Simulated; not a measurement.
# ZnSn2Cl2, a composed functional: a self-consistent calculation at fixed positions

Program: an electronic-structure code (development build), plane waves with its own PAW datasets. The cell is a known structure type with other elements put in, at an estimated volume. It was generated, and needn't be a real material.

## Input

Lengths are in Å, energies in eV and positions fractional. Keys for the starting density, mixing and convergence are left out.

```yaml
crystal:
  lattice:
    - [4.427599, 4.487563, 0.0]
    - [4.427599, -4.487563, 0.0]
    - [0.0, 0.0, -4.287144]
  atoms:
    - { symbol: Zn, position: [0.0, 0.0, 0.0] }
    - { symbol: Sn, position: [0.25, 0.75, 0.0] }
    - { symbol: Sn, position: [0.75, 0.25, 0.0] }
    - { symbol: Cl, position: [0.226, 0.226, 0.5] }
    - { symbol: Cl, position: [0.774, 0.774, 0.5] }
kpoints:
  mp_grid: { grid: [3, 3, 4], shift: [0.5, 0.5, 0.0] }
magnetization:
  spin_polarized: false
scf:
  occupations: { method: cold, width: 0.1375 }
  lower_state_search: "off"
hamiltonian:
  pseudopotentials: { kind: paw }
  xc: { exchange: { slater: 0.5, rpbe: 0.5 }, correlation: lyp }
basis:
  ecutwfc: 420
```

## Result

- Free energy: -17226.3497 eV per cell, -3445.2699 eV per atom (its zero depends on the PAW datasets)
- Energy extrapolated to zero smearing: -17226.3479 eV per cell
- Valence electrons: 54
- k-points at the start of the run: 12
- Spin: not polarised

Electrons near each atom are the smooth valence density's integral over a sphere (radii in Å: Zn 1.40, Sn 1.40, Cl 1.28). The spheres may overlap, only waves up to 11 Å⁻¹ are summed, and the values aren't ionic charges.

| Atom | Electrons |
|---|---|
| Zn 1 | 11.64 |
| Sn 2 | 12.10 |
| Sn 3 | 12.10 |
| Cl 4 | 6.06 |
| Cl 5 | 6.06 |

Long-wave Fourier components of the smooth valence density, as its integral over the cell times exp(-iG·r), in electrons:

| h k l | d, Å | Re | Im |
|---|---|---|---|
| 0 1 0 | 6.303 | 12.6 | 0.00 |
| 1 0 0 | 6.303 | 12.6 | 0.00 |
| 1 -1 0 | 4.488 | -0.25 | 0.00 |
| 1 1 0 | 4.428 | 21.1 | 0.00 |
| 0 0 1 | 4.287 | 20.3 | 0.00 |
| 0 1 1 | 3.545 | 7.87 | 0.00 |
| 0 1 -1 | 3.545 | 7.87 | 0.00 |
| 1 0 1 | 3.545 | 7.87 | 0.00 |
| 1 0 -1 | 3.545 | 7.87 | 0.00 |
| 0 2 0 | 3.152 | -15.2 | 0.00 |
| 2 0 0 | 3.152 | -15.2 | 0.00 |
| 1 -1 1 | 3.100 | -15.2 | 0.00 |
| 1 -1 -1 | 3.100 | -15.2 | 0.00 |
| 1 1 1 | 3.080 | 32.2 | 0.00 |

This state isn't known to be the ground state.
